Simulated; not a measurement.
# O6F2K6C2, PBE: a self-consistent calculation at fixed positions

Program: an electronic-structure code (development build), plane waves with its own PAW datasets. The cell is a known structure type with other elements put in, at an estimated volume. It was generated, and needn't be a real material.

## Input

Lengths are in Å, energies in eV and positions fractional. Keys for the starting density, mixing and convergence are left out.

```yaml
crystal:
  lattice:
    - [3.683144, 2.126466, 5.508818]
    - [-3.683144, 2.126466, 5.508818]
    - [0.0, -4.252932, 5.508818]
  atoms:
    - { symbol: O, position: [0.9163, 0.75, 0.5837] }
    - { symbol: O, position: [0.5837, 0.9163, 0.75] }
    - { symbol: O, position: [0.75, 0.5837, 0.9163] }
    - { symbol: O, position: [0.0837, 0.25, 0.4163] }
    - { symbol: O, position: [0.4163, 0.0837, 0.25] }
    - { symbol: O, position: [0.25, 0.4163, 0.0837] }
    - { symbol: F, position: [0.0, 0.0, 0.0] }
    - { symbol: F, position: [0.5, 0.5, 0.5] }
    - { symbol: K, position: [0.318, 0.75, 0.182] }
    - { symbol: K, position: [0.182, 0.318, 0.75] }
    - { symbol: K, position: [0.75, 0.182, 0.318] }
    - { symbol: K, position: [0.682, 0.25, 0.818] }
    - { symbol: K, position: [0.818, 0.682, 0.25] }
    - { symbol: K, position: [0.25, 0.818, 0.682] }
    - { symbol: C, position: [0.75, 0.75, 0.75] }
    - { symbol: C, position: [0.25, 0.25, 0.25] }
kpoints:
  mp_grid: { grid: [3, 3, 3], shift: [0.5, 0.5, 0.5] }
magnetization:
  spin_polarized: false
scf:
  occupations: { method: fermi_dirac, width: 0.07 }
  lower_state_search: "off"
hamiltonian:
  pseudopotentials: { kind: paw }
  xc: pbe
basis:
  ecutwfc: 420
```

## Result

- Free energy: -14760.2021 eV per cell, -922.5126 eV per atom (its zero depends on the PAW datasets)
- Energy extrapolated to zero smearing: -14760.2021 eV per cell
- Valence electrons: 112
- k-points at the start of the run: 6
- Spin: not polarised

Electrons near each atom are the smooth valence density's integral over a sphere (radii in Å: O 0.95, F 0.96, K 1.40, C 1.06). The spheres may overlap, only waves up to 11 Å⁻¹ are summed, and the values aren't ionic charges.

| Atom | Electrons |
|---|---|
| O 1 | 6.07 |
| O 2 | 6.07 |
| O 3 | 6.07 |
| O 4 | 6.07 |
| O 5 | 6.07 |
| O 6 | 6.07 |
| F 7 | 6.71 |
| F 8 | 6.71 |
| K 9 | 7.87 |
| K 10 | 7.87 |
| K 11 | 7.87 |
| K 12 | 7.87 |
| K 13 | 7.87 |
| K 14 | 7.87 |
| C 15 | 6.81 |
| C 16 | 6.81 |

Long-wave Fourier components of the smooth valence density, as the integral over the cell of the density times exp(-iG·r), in electrons:

| h k l | d, Å | Re | Im |
|---|---|---|---|
| 0 1 1 | 5.050 | -3.58 | 0.00 |
| 1 0 1 | 5.050 | -3.58 | 0.00 |
| 1 1 0 | 5.050 | -3.58 | 0.00 |
| 0 1 -1 | 3.683 | 8.12 | 0.00 |
| 1 0 -1 | 3.683 | 8.12 | 0.00 |
| 1 -1 0 | 3.683 | 8.12 | 0.00 |
| 1 1 2 | 3.468 | 27.2 | 0.00 |
| 1 2 1 | 3.468 | 27.2 | 0.00 |
| 2 1 1 | 3.468 | 27.2 | 0.00 |
| 0 1 2 | 3.062 | 8.39 | 0.00 |
| 0 2 1 | 3.062 | -8.39 | 0.00 |
| 1 0 2 | 3.062 | -8.39 | 0.00 |
| 2 0 1 | 3.062 | 8.39 | 0.00 |
| 1 2 0 | 3.062 | 8.39 | 0.00 |

This state isn't known to be the ground state.
